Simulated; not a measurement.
# Be2K2F8Ru, PBE: a self-consistent calculation at fixed positions

Program: an electronic-structure code (development build), plane waves with its own PAW datasets. The cell is a known structure type with other elements put in, at an estimated volume. It was generated, and needn't be a real material.

## Input

Lengths are in Å, energies in eV and positions fractional. Keys for the starting density, mixing and convergence are left out.

```yaml
crystal:
  lattice:
    - [5.297607, 0.0, 0.0]
    - [-2.648803, 4.587864, 0.0]
    - [-2.648803, 1.529285, 6.636168]
  atoms:
    - { symbol: Be, position: [0.407, 0.593, 0.221] }
    - { symbol: Be, position: [0.593, 0.407, 0.779] }
    - { symbol: K, position: [0.206, 0.794, 0.618] }
    - { symbol: K, position: [0.794, 0.206, 0.382] }
    - { symbol: F, position: [0.33, 0.67, 0.99] }
    - { symbol: F, position: [0.67, 0.33, 0.01] }
    - { symbol: Ru, position: [0.0, 0.0, 0.0] }
    - { symbol: F, position: [0.277, 0.723, 0.293] }
    - { symbol: F, position: [0.277, 0.261, 0.293] }
    - { symbol: F, position: [0.739, 0.723, 0.293] }
    - { symbol: F, position: [0.723, 0.277, 0.707] }
    - { symbol: F, position: [0.261, 0.277, 0.707] }
    - { symbol: F, position: [0.723, 0.739, 0.707] }
kpoints:
  mp_grid: { grid: [4, 4, 3], shift: [0.5, 0.5, 0.5] }
magnetization:
  spin_polarized: false
scf:
  occupations: { method: fermi_dirac }
  lower_state_search: "off"
hamiltonian:
  pseudopotentials: { kind: paw }
  xc: pbe
basis:
  ecutwfc: 420
```

## Result

- Free energy: -15615.0225 eV per cell, -1201.1556 eV per atom (its zero depends on the PAW datasets)
- Energy extrapolated to zero smearing: -15614.8335 eV per cell
- Valence electrons: 94
- k-points at the start of the run: 16
- Spin: not polarised

Electrons near each atom are the smooth valence density's integral over a sphere (radii in Å: Be 1.31, K 1.40, F 0.96, Ru 1.40). The spheres may overlap, only waves up to 11 Å⁻¹ are summed, and the values aren't ionic charges.

| Atom | Electrons |
|---|---|
| Be 1 | 6.96 |
| Be 2 | 6.96 |
| K 3 | 7.90 |
| K 4 | 7.90 |
| F 5 | 6.76 |
| F 6 | 6.76 |
| Ru 7 | 14.14 |
| F 8 | 6.77 |
| F 9 | 6.77 |
| F 10 | 6.77 |
| F 11 | 6.77 |
| F 12 | 6.77 |
| F 13 | 6.77 |

Long-wave Fourier components of the smooth valence density, as its integral over the cell times exp(-iG·r), in electrons:

| h k l | d, Å | Re | Im |
|---|---|---|---|
| 0 0 1 | 6.636 | 5.90 | 0.00 |
| 0 1 0 | 4.471 | 2.89 | 0.00 |
| 1 -1 -1 | 4.471 | 2.89 | 0.00 |
| 1 0 0 | 4.471 | 2.89 | 0.00 |
| 0 1 1 | 4.167 | 7.90 | 0.00 |
| 1 -1 0 | 4.167 | 7.90 | 0.00 |
| 1 0 -1 | 4.167 | 7.90 | 0.00 |
| 0 1 -1 | 3.373 | -0.08 | 0.00 |
| 1 0 1 | 3.373 | -0.08 | 0.00 |
| 1 -1 -2 | 3.373 | -0.08 | 0.00 |
| 0 0 2 | 3.318 | -7.99 | 0.00 |
| 1 -1 1 | 3.007 | 12.3 | 0.00 |
| 0 1 2 | 3.007 | 12.3 | 0.00 |
| 1 0 -2 | 3.007 | 12.3 | 0.00 |

This state isn't known to be the ground state.
